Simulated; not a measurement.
# SnPd, HSE06: a self-consistent calculation at fixed positions

Program: an electronic-structure code (development build), plane waves with its own PAW datasets. The cell is a crystal's, with a point defect. It was generated, and needn't be a real material.

## Input

Lengths are in Å, energies in eV and positions fractional. Keys for the starting density, mixing and convergence are left out.

```yaml
crystal:
  lattice:
    - [0.164935, 3.296254, 3.36365]
    - [3.273916, 0.177812, 3.350773]
    - [3.23943, 3.248891, 0.212298]
  atoms:
    - { symbol: Sn, position: [0.249346, 0.352044, 0.223029] }
    - { symbol: Pd, position: [0.501179, 0.537979, 0.489515] }
kpoints:
  mp_grid: { grid: [3, 3, 3], shift: [0, 0, 0] }
magnetization:
  spin_polarized: false
scf:
  occupations: { method: cold, width: 0.0189 }
hamiltonian:
  pseudopotentials: { kind: paw }
  xc: hse06
basis:
  ecutwfc: 420
```

## Result

The hybrid ran on the mesh above. Its free energy and density were then corrected to a 5×5×5 mesh, by adding the change that a PBE run showed between the two meshes.

- Free energy: -13003.3007 eV per cell, -6501.6503 eV per atom (its zero depends on the PAW datasets)
- Valence electrons: 32
- k-points at the start of the run: 14
- Spin: not polarised

Electrons near each atom are the smooth valence density's integral over a sphere (radii in Å: Sn 1.40, Pd 1.40). The spheres may overlap, only waves up to 11 Å⁻¹ are summed, and the values aren't ionic charges.

| Atom | Electrons |
|---|---|
| Sn 1 | 12.06 |
| Pd 2 | 17.22 |

Long-wave Fourier components of the smooth valence density, as its integral over the cell times exp(-iG·r), in electrons:

| h k l | d, Å | Re | Im |
|---|---|---|---|
| 1 1 1 | 3.910 | -9.21 | 11.2 |
| 1 0 0 | 3.652 | -13.3 | -9.24 |
| 0 1 0 | 3.633 | -18.5 | -4.33 |
| 0 0 1 | 3.584 | -11.6 | -9.92 |
| 1 1 0 | 3.241 | 5.07 | 2.10 |
| 1 0 1 | 3.176 | 3.82 | -0.78 |
| 0 1 1 | 3.168 | 4.44 | 1.72 |
| 2 1 1 | 2.350 | 14.7 | -4.59 |
| 1 2 1 | 2.336 | 11.2 | -9.44 |
| 1 1 2 | 2.287 | 14.8 | -2.85 |
| 1 -1 0 | 2.202 | 13.1 | 5.55 |
| 1 0 -1 | 2.200 | 14.3 | -1.59 |
| 0 1 -1 | 2.195 | 12.2 | -6.85 |
| 2 2 1 | 2.027 | -11.7 | 0.75 |

This state isn't known to be the ground state.
